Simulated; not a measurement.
# Ir4Y2Si4, PBE: a self-consistent calculation at fixed positions

Program: an electronic-structure code (development build), plane waves with its own PAW datasets. The cell is disordered. It was generated, and needn't be a real material.

## Input

Lengths are in Å, energies in eV and positions fractional. Keys for the starting density, mixing and convergence are left out.

```yaml
crystal:
  lattice:
    - [5.01365, 0.22535, -0.611479]
    - [-0.925021, 6.027039, -0.142527]
    - [0.627653, -0.390888, 5.320288]
  atoms:
    - { symbol: Ir, position: [0.897716, 0.370825, 0.52136] }
    - { symbol: Ir, position: [0.454284, 0.132188, 0.393337] }
    - { symbol: Ir, position: [0.350086, 0.392567, 0.776227] }
    - { symbol: Ir, position: [0.399945, 0.734839, 0.185646] }
    - { symbol: "Y", position: [0.9271, 0.914207, 0.355763] }
    - { symbol: "Y", position: [0.642484, 0.032544, 0.862769] }
    - { symbol: Si, position: [0.060489, 0.434255, 0.119267] }
    - { symbol: Si, position: [0.28037, 0.73153, 0.617974] }
    - { symbol: Si, position: [0.764534, 0.61829, 0.859026] }
    - { symbol: Si, position: [0.6272, 0.413847, 0.153591] }
kpoints:
  mp_grid: { grid: [4, 3, 4], shift: [0.0, 0.5, 0.0] }
magnetization:
  spin_polarized: false
scf:
  occupations: { method: fermi_dirac }
  lower_state_search: "off"
hamiltonian:
  pseudopotentials: { kind: paw }
  xc: pbe
basis:
  ecutwfc: 420
```

## Result

- Free energy: -57982.6866 eV per cell, -5798.2687 eV per atom (its zero depends on the PAW datasets)
- Energy extrapolated to zero smearing: -57982.5861 eV per cell
- Valence electrons: 106
- k-points at the start of the run: 26
- Spin: not polarised

Electrons near each atom are the smooth valence density's integral over a sphere (radii in Å: Ir 1.40, Y 1.40, Si 1.40). The spheres may overlap, only waves up to 11 Å⁻¹ are summed, and the values aren't ionic charges.

| Atom | Electrons |
|---|---|
| Ir 1 | 16.31 |
| Ir 2 | 16.33 |
| Ir 3 | 16.42 |
| Ir 4 | 16.45 |
| Y 5 | 9.17 |
| Y 6 | 9.28 |
| Si 7 | 4.08 |
| Si 8 | 3.65 |
| Si 9 | 4.03 |
| Si 10 | 4.50 |

Long-wave Fourier components of the smooth valence density, as its integral over the cell times exp(-iG·r), in electrons:

| h k l | d, Å | Re | Im |
|---|---|---|---|
| 0 1 0 | 6.027 | -4.55 | -11.2 |
| 0 0 1 | 5.336 | -13.8 | -6.38 |
| 1 0 0 | 5.028 | -19.2 | -4.18 |
| 0 1 -1 | 4.243 | -17.8 | 28.7 |
| 1 -1 0 | 4.077 | -12.4 | 7.29 |
| 0 1 1 | 3.787 | 12.2 | 1.85 |
| 1 0 -1 | 3.695 | -9.72 | -6.97 |
| 1 1 0 | 3.675 | -3.31 | 6.70 |
| 1 0 1 | 3.625 | -11.9 | -2.19 |
| 1 -1 1 | 3.341 | 4.79 | 20.9 |
| 1 1 -1 | 3.152 | 17.9 | 10.2 |
| 1 -1 -1 | 3.147 | 11.4 | 2.29 |
| 0 2 0 | 3.013 | -1.43 | 10.9 |
| 1 1 1 | 2.915 | -6.15 | -1.15 |

This state isn't known to be the ground state.
